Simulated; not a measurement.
# Sn2Tl8Pt6, PBE: a self-consistent calculation at fixed positions

Program: an electronic-structure code (development build), plane waves with its own PAW datasets. The cell is a known structure type with other elements put in, then strained and with its atoms displaced. It was generated, and needn't be a real material.

## Input

Lengths are in Å, energies in eV and positions fractional. Keys for the starting density, mixing and convergence are left out.

```yaml
crystal:
  lattice:
    - [-0.02796, 8.259385, -0.189129]
    - [8.105593, -0.02796, -0.037464]
    - [4.066486, 4.255397, -6.307281]
  atoms:
    - { symbol: Sn, position: [0.019947, 0.987637, 0.997346] }
    - { symbol: Sn, position: [0.484855, 0.487042, 0.002418] }
    - { symbol: Tl, position: [0.773432, 0.273128, 0.74415] }
    - { symbol: Tl, position: [0.282777, 0.478547, 0.731116] }
    - { symbol: Tl, position: [0.483024, 0.978452, 0.757505] }
    - { symbol: Tl, position: [0.984973, 0.792143, 0.719095] }
    - { symbol: Tl, position: [0.723991, 0.509556, 0.264319] }
    - { symbol: Tl, position: [0.210018, 0.689335, 0.281647] }
    - { symbol: Tl, position: [0.017312, 0.235142, 0.249253] }
    - { symbol: Tl, position: [0.510881, 0.022805, 0.256457] }
    - { symbol: Pt, position: [0.828367, 0.329052, 0.005956] }
    - { symbol: Pt, position: [0.311082, 0.142972, 0.016807] }
    - { symbol: Pt, position: [0.153132, 0.672594, 0.006999] }
    - { symbol: Pt, position: [0.661933, 0.833363, 0.997532] }
    - { symbol: Pt, position: [0.277417, 0.277112, 0.467048] }
    - { symbol: Pt, position: [0.752414, 0.757518, 0.498092] }
kpoints:
  mp_grid: { grid: [3, 3, 3], shift: [0.5, 0.0, 0.0] }
magnetization:
  spin_polarized: false
scf:
  occupations: { method: fermi_dirac }
  lower_state_search: "off"
hamiltonian:
  pseudopotentials: { kind: paw }
  xc: pbe
basis:
  ecutwfc: 420
```

## Result

- Free energy: -178736.8803 eV per cell, -11171.0550 eV per atom (its zero depends on the PAW datasets)
- Energy extrapolated to zero smearing: -178736.7512 eV per cell
- Valence electrons: 240
- k-points at the start of the run: 14
- Spin: not polarised

Electrons near each atom are the smooth valence density's integral over a sphere (radii in Å: Sn 1.40, Tl 1.40, Pt 1.40). The spheres may overlap, only waves up to 11 Å⁻¹ are summed, and the values aren't ionic charges.

| Atom | Electrons |
|---|---|
| Sn 1 | 12.09 |
| Sn 2 | 12.05 |
| Tl 3 | 11.25 |
| Tl 4 | 11.23 |
| Tl 5 | 11.30 |
| Tl 6 | 11.23 |
| Tl 7 | 11.24 |
| Tl 8 | 11.26 |
| Tl 9 | 11.29 |
| Tl 10 | 11.28 |
| Pt 11 | 16.93 |
| Pt 12 | 16.97 |
| Pt 13 | 16.99 |
| Pt 14 | 16.90 |
| Pt 15 | 16.68 |
| Pt 16 | 16.64 |

Long-wave Fourier components of the smooth valence density, as its integral over the cell times exp(-iG·r), in electrons:

| h k l | d, Å | Re | Im |
|---|---|---|---|
| 1 0 1 | 7.015 | -2.62 | -2.63 |
| 0 1 1 | 6.810 | 1.49 | 2.41 |
| 0 1 0 | 6.752 | -0.99 | -0.33 |
| 1 0 0 | 6.727 | 0.05 | -2.95 |
| 0 0 1 | 6.189 | 48.9 | -6.20 |
| 1 -1 0 | 5.803 | 7.70 | -2.51 |
| 1 1 1 | 5.762 | 8.52 | -5.03 |
| 1 1 2 | 4.300 | -16.7 | -2.61 |
| 1 -1 1 | 4.288 | -22.0 | -3.06 |
| 1 -1 -1 | 4.181 | -18.9 | -2.15 |
| 1 1 0 | 4.139 | -18.2 | 5.56 |
| 2 0 1 | 4.126 | 1.72 | -5.90 |
| 0 2 1 | 4.053 | -1.53 | -1.11 |
| 1 0 2 | 3.760 | 3.13 | -5.68 |

This state isn't known to be the ground state.
